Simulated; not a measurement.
# C5SNH11, r2SCAN: a self-consistent calculation at fixed positions

Program: an electronic-structure code (development build), plane waves with its own PAW datasets. The system is an isolated atom, molecule or cluster in a periodic box.

## Input

Lengths are in Å, energies in eV and positions fractional. Keys for the starting density, mixing and convergence are left out.

```yaml
crystal:
  lattice:
    - [12.62857, 0.0, 0.0]
    - [0.0, 13.667689, 0.0]
    - [0.0, 0.0, 14.329019]
  atoms:
    - { symbol: C, position: [0.400517758, 0.603990318, 0.372825928] }
    - { symbol: C, position: [0.505692834, 0.58207248, 0.421897481] }
    - { symbol: C, position: [0.503577485, 0.487148535, 0.465479587] }
    - { symbol: C, position: [0.577492884, 0.483787909, 0.546367934] }
    - { symbol: S, position: [0.658591259, 0.368500686, 0.549496152] }
    - { symbol: C, position: [0.524298138, 0.5021487, 0.628934406] }
    - { symbol: "N", position: [0.444339607, 0.565693452, 0.637301716] }
    - { symbol: H, position: [0.341408741, 0.580551949, 0.416834468] }
    - { symbol: H, position: [0.387028364, 0.684547671, 0.358018008] }
    - { symbol: H, position: [0.400825232, 0.567891425, 0.300893182] }
    - { symbol: H, position: [0.567509385, 0.590799541, 0.36141644] }
    - { symbol: H, position: [0.531125671, 0.63615406, 0.464082959] }
    - { symbol: H, position: [0.535587517, 0.438908234, 0.411097929] }
    - { symbol: H, position: [0.43085552, 0.469879449, 0.482588675] }
    - { symbol: H, position: [0.65319467, 0.541671123, 0.530418549] }
    - { symbol: H, position: [0.561638822, 0.315452329, 0.552391637] }
    - { symbol: H, position: [0.551886762, 0.471598034, 0.699106818] }
    - { symbol: H, position: [0.42761548, 0.60283022, 0.584294632] }
kpoints:
  mp_grid: { grid: [1, 1, 1], shift: [0.0, 0.0, 0.0] }
magnetization:
  spin_polarized: false
scf:
  occupations: { method: fermi_dirac, width: 0.0798 }
  lower_state_search: "off"
hamiltonian:
  pseudopotentials: { kind: paw }
  xc: r2scan
basis:
  ecutwfc: 500
```

## Result

- Free energy: -2723.2889 eV per cell, -151.2938 eV per atom (its zero depends on the PAW datasets)
- Energy extrapolated to zero smearing: -2723.2889 eV per cell
- Valence electrons: 42
- k-points at the start of the run: 1
- Spin: not polarised

Electrons near each atom are the smooth valence density's integral over a sphere (radii in Å: C 1.06, S 1.32, N 1.02, H 0.66). The spheres may overlap, only waves up to 11 Å⁻¹ are summed, and the values aren't ionic charges.

| Atom | Electrons |
|---|---|
| C 1 | 4.61 |
| C 2 | 4.82 |
| C 3 | 4.99 |
| C 4 | 4.62 |
| S 5 | 5.52 |
| C 6 | 4.79 |
| N 7 | 5.37 |
| H 8 | 0.97 |
| H 9 | 0.83 |
| H 10 | 0.82 |
| H 11 | 0.80 |
| H 12 | 1.01 |
| H 13 | 0.88 |
| H 14 | 1.04 |
| H 15 | 0.70 |
| H 16 | 0.70 |
| H 17 | 0.82 |
| H 18 | 1.13 |

Long-wave Fourier components of the smooth valence density, as its integral over the cell times exp(-iG·r), in electrons:

| h k l | d, Å | Re | Im |
|---|---|---|---|
| 0 0 1 | 14.329 | -33.2 | 2.24 |
| 0 1 0 | 13.668 | -35.1 | 3.60 |
| 1 0 0 | 12.629 | -34.8 | 2.88 |
| 0 1 1 | 9.890 | 31.6 | -4.02 |
| 0 1 -1 | 9.890 | 23.6 | 1.15 |
| 1 0 1 | 9.474 | 23.4 | -5.83 |
| 1 0 -1 | 9.474 | 31.2 | -1.97 |
| 1 1 0 | 9.275 | 36.5 | -6.36 |
| 1 -1 0 | 9.275 | 22.7 | 2.41 |
| 1 1 1 | 7.786 | -28.6 | 7.80 |
| 1 1 -1 | 7.786 | -28.6 | 2.67 |
| 1 -1 1 | 7.786 | -12.2 | 2.41 |
| 1 -1 -1 | 7.786 | -23.2 | -1.79 |
| 0 0 2 | 7.165 | 14.0 | -2.63 |

This state isn't known to be the ground state.
